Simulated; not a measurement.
# PrAg2Si2, a composed functional: a self-consistent calculation at fixed positions

Program: an electronic-structure code (development build), plane waves with its own PAW datasets. The cell is strained, with displaced atoms. It was generated, and needn't be a real material.

## Input

Lengths are in Å, energies in eV and positions fractional. Keys for the starting density, mixing and convergence are left out.

```yaml
crystal:
  lattice:
    - [0.022286, 4.11719, -0.00382]
    - [4.127708, 0.022286, 0.009101]
    - [2.063521, 2.074555, -5.278311]
  atoms:
    - { symbol: Pr, position: [0.997115, 0.006259, 0.012388] }
    - { symbol: Ag, position: [0.723764, 0.247841, 0.522312] }
    - { symbol: Ag, position: [0.262724, 0.744743, 0.496996] }
    - { symbol: Si, position: [0.367521, 0.390994, 0.258305] }
    - { symbol: Si, position: [0.634379, 0.62384, 0.773895] }
kpoints:
  mp_grid: { grid: [5, 5, 4], shift: [0.5, 0.0, 0.0] }
magnetization:
  spin_polarized: false
scf:
  occupations: { method: gaussian, width: 0.0526 }
  lower_state_search: "off"
hamiltonian:
  pseudopotentials: { kind: paw }
  xc: { exchange: { rpw86: 0.29, b88: 0.71 }, correlation: pbe }
basis:
  ecutwfc: 420
```

## Result

- Free energy: -23486.6338 eV per cell, -4697.3268 eV per atom (its zero depends on the PAW datasets)
- Energy extrapolated to zero smearing: -23486.6187 eV per cell
- Valence electrons: 59
- k-points at the start of the run: 51
- Spin: not polarised

Electrons near each atom are the smooth valence density's integral over a sphere (radii in Å: Pr 1.40, Ag 1.40, Si 1.40). The spheres may overlap, only waves up to 11 Å⁻¹ are summed, and the values aren't ionic charges.

| Atom | Electrons |
|---|---|
| Pr 1 | 10.43 |
| Ag 2 | 18.46 |
| Ag 3 | 18.48 |
| Si 4 | 3.67 |
| Si 5 | 3.58 |

Long-wave Fourier components of the smooth valence density, as its integral over the cell times exp(-iG·r), in electrons:

| h k l | d, Å | Re | Im |
|---|---|---|---|
| 0 0 1 | 5.281 | -22.8 | 1.21 |
| 0 1 0 | 3.850 | 4.41 | -0.17 |
| 0 1 1 | 3.839 | 7.44 | -0.58 |
| 1 0 1 | 3.838 | 5.83 | -0.16 |
| 1 0 0 | 3.833 | 1.41 | 0.00 |
| 1 1 1 | 2.931 | -17.5 | -0.98 |
| 1 -1 0 | 2.899 | -17.2 | -0.08 |
| 0 1 -1 | 2.684 | 4.00 | 0.10 |
| 1 0 2 | 2.678 | 6.31 | -0.88 |
| 1 0 -1 | 2.673 | 10.3 | 1.02 |
| 0 1 2 | 2.673 | 1.66 | -0.77 |
| 0 0 2 | 2.640 | 25.3 | -3.11 |
| 1 1 0 | 2.564 | 26.2 | 1.37 |
| 1 1 2 | 2.561 | 26.4 | -1.99 |

This state isn't known to be the ground state.
